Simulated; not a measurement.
# As2Ru2Li2, PBE: a self-consistent calculation at fixed positions

Program: an electronic-structure code (development build), plane waves with its own PAW datasets. The cell is disordered. It was generated, and needn't be a real material.

## Input

Lengths are in Å, energies in eV and positions fractional. Keys for the starting density, mixing and convergence are left out.

```yaml
crystal:
  lattice:
    - [4.576442, -0.078384, 0.208586]
    - [-0.072628, 4.413058, -0.104325]
    - [0.006212, 0.443398, 4.758935]
  atoms:
    - { symbol: As, position: [0.209487, 0.161883, 0.372403] }
    - { symbol: As, position: [0.419956, 0.662494, 0.25654] }
    - { symbol: Ru, position: [0.776676, 0.423932, 0.595475] }
    - { symbol: Ru, position: [0.497824, 0.89362, 0.752851] }
    - { symbol: Li, position: [0.933504, 0.533481, 0.093657] }
    - { symbol: Li, position: [0.005353, 0.044869, 0.928665] }
kpoints:
  mp_grid: { grid: [4, 4, 4], shift: [0.0, 0.0, 0.0] }
magnetization:
  spin_polarized: false
scf:
  occupations: { method: fermi_dirac }
  lower_state_search: "off"
hamiltonian:
  pseudopotentials: { kind: paw }
  xc: pbe
basis:
  ecutwfc: 420
```

## Result

- Free energy: -21876.9473 eV per cell, -3646.1579 eV per atom (its zero depends on the PAW datasets)
- Energy extrapolated to zero smearing: -21876.8673 eV per cell
- Valence electrons: 68
- k-points at the start of the run: 36
- Spin: not polarised

Electrons near each atom are the smooth valence density's integral over a sphere (radii in Å: As 1.40, Ru 1.40, Li 1.40). The spheres may overlap, only waves up to 11 Å⁻¹ are summed, and the values aren't ionic charges.

| Atom | Electrons |
|---|---|
| As 1 | 14.27 |
| As 2 | 14.29 |
| Ru 3 | 15.09 |
| Ru 4 | 15.09 |
| Li 5 | 3.22 |
| Li 6 | 3.14 |

Long-wave Fourier components of the smooth valence density, as its integral over the cell times exp(-iG·r), in electrons:

| h k l | d, Å | Re | Im |
|---|---|---|---|
| 0 0 1 | 4.763 | -15.6 | -1.47 |
| 1 0 0 | 4.574 | -13.8 | -4.61 |
| 0 1 0 | 4.401 | -1.31 | 1.81 |
| 1 0 1 | 3.380 | -17.9 | -2.94 |
| 0 1 1 | 3.353 | 3.51 | 16.5 |
| 1 -1 0 | 3.233 | -3.51 | 4.79 |
| 1 0 -1 | 3.223 | 17.6 | 1.63 |
| 0 1 -1 | 3.124 | 4.72 | 3.31 |
| 1 1 0 | 3.113 | -2.89 | -29.3 |
| 1 1 1 | 2.710 | 2.60 | 3.87 |
| 1 -1 -1 | 2.698 | -6.83 | 21.9 |
| 1 -1 1 | 2.652 | 3.47 | -8.13 |
| 1 1 -1 | 2.513 | 1.46 | 16.5 |
| 0 0 2 | 2.381 | -11.9 | 2.17 |

This state isn't known to be the ground state.
